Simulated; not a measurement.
# Hf4Zn8, r2SCAN: a self-consistent calculation at fixed positions

Program: an electronic-structure code (development build), plane waves with its own PAW datasets. The cell is strained, with displaced atoms. It was generated, and needn't be a real material.

## Input

Lengths are in Å, energies in eV and positions fractional. Keys for the starting density, mixing and convergence are left out.

```yaml
crystal:
  lattice:
    - [-3.76403, 7.528859, 3.476842]
    - [3.935874, -0.114644, 3.877976]
    - [3.686365, 3.658164, 0.134865]
  atoms:
    - { symbol: Hf, position: [0.997881, 0.005104, 0.001321] }
    - { symbol: Hf, position: [0.499935, 0.507977, 0.000505] }
    - { symbol: Hf, position: [0.127912, 0.362092, 0.260446] }
    - { symbol: Hf, position: [0.633231, 0.874701, 0.228371] }
    - { symbol: Zn, position: [0.309086, 0.930789, 0.63388] }
    - { symbol: Zn, position: [0.811053, 0.437033, 0.626962] }
    - { symbol: Zn, position: [0.053149, 0.682907, 0.635578] }
    - { symbol: Zn, position: [0.568221, 0.176438, 0.633337] }
    - { symbol: Zn, position: [0.311733, 0.943614, 0.140855] }
    - { symbol: Zn, position: [0.813529, 0.438872, 0.122555] }
    - { symbol: Zn, position: [0.313191, 0.422195, 0.637416] }
    - { symbol: Zn, position: [0.808755, 0.937462, 0.628479] }
kpoints:
  mp_grid: { grid: [2, 4, 4], shift: [0.0, 0.0, 0.5] }
magnetization:
  spin_polarized: false
scf:
  occupations: { method: fermi_dirac }
  lower_state_search: "off"
hamiltonian:
  pseudopotentials: { kind: paw }
  xc: r2scan
basis:
  ecutwfc: 500
```

## Result

- Free energy: -89539.9344 eV per cell, -7461.6612 eV per atom (its zero depends on the PAW datasets)
- Energy extrapolated to zero smearing: -89539.7522 eV per cell
- Valence electrons: 200
- k-points at the start of the run: 16
- Spin: not polarised

Electrons near each atom are the smooth valence density's integral over a sphere (radii in Å: Hf 1.40, Zn 1.40). The spheres may overlap, only waves up to 11 Å⁻¹ are summed, and the values aren't ionic charges.

| Atom | Electrons |
|---|---|
| Hf 1 | 23.85 |
| Hf 2 | 23.83 |
| Hf 3 | 23.84 |
| Hf 4 | 23.83 |
| Zn 5 | 11.42 |
| Zn 6 | 11.49 |
| Zn 7 | 11.47 |
| Zn 8 | 11.47 |
| Zn 9 | 11.47 |
| Zn 10 | 11.51 |
| Zn 11 | 11.39 |
| Zn 12 | 11.47 |

Long-wave Fourier components of the smooth valence density, as its integral over the cell times exp(-iG·r), in electrons:

| h k l | d, Å | Re | Im |
|---|---|---|---|
| 1 0 0 | 8.441 | 0.95 | 1.89 |
| 0 1 0 | 4.620 | 2.02 | -1.39 |
| 0 1 1 | 4.573 | 0.74 | 1.58 |
| 1 -1 0 | 4.533 | 17.6 | 15.8 |
| 1 0 1 | 4.436 | -3.23 | 2.31 |
| 1 1 1 | 4.354 | 11.2 | 13.0 |
| 2 0 0 | 4.221 | 10.3 | -13.2 |
| 0 0 1 | 4.149 | 16.4 | -12.1 |
| 1 -1 -1 | 3.754 | 0.83 | 6.56 |
| 2 0 1 | 3.737 | 0.98 | 1.54 |
| 1 1 0 | 3.699 | -1.95 | -1.63 |
| 2 -1 0 | 3.568 | -0.71 | -2.68 |
| 2 1 1 | 3.415 | 2.62 | -0.65 |
| 1 0 -1 | 3.271 | -2.06 | 2.87 |

This state isn't known to be the ground state.
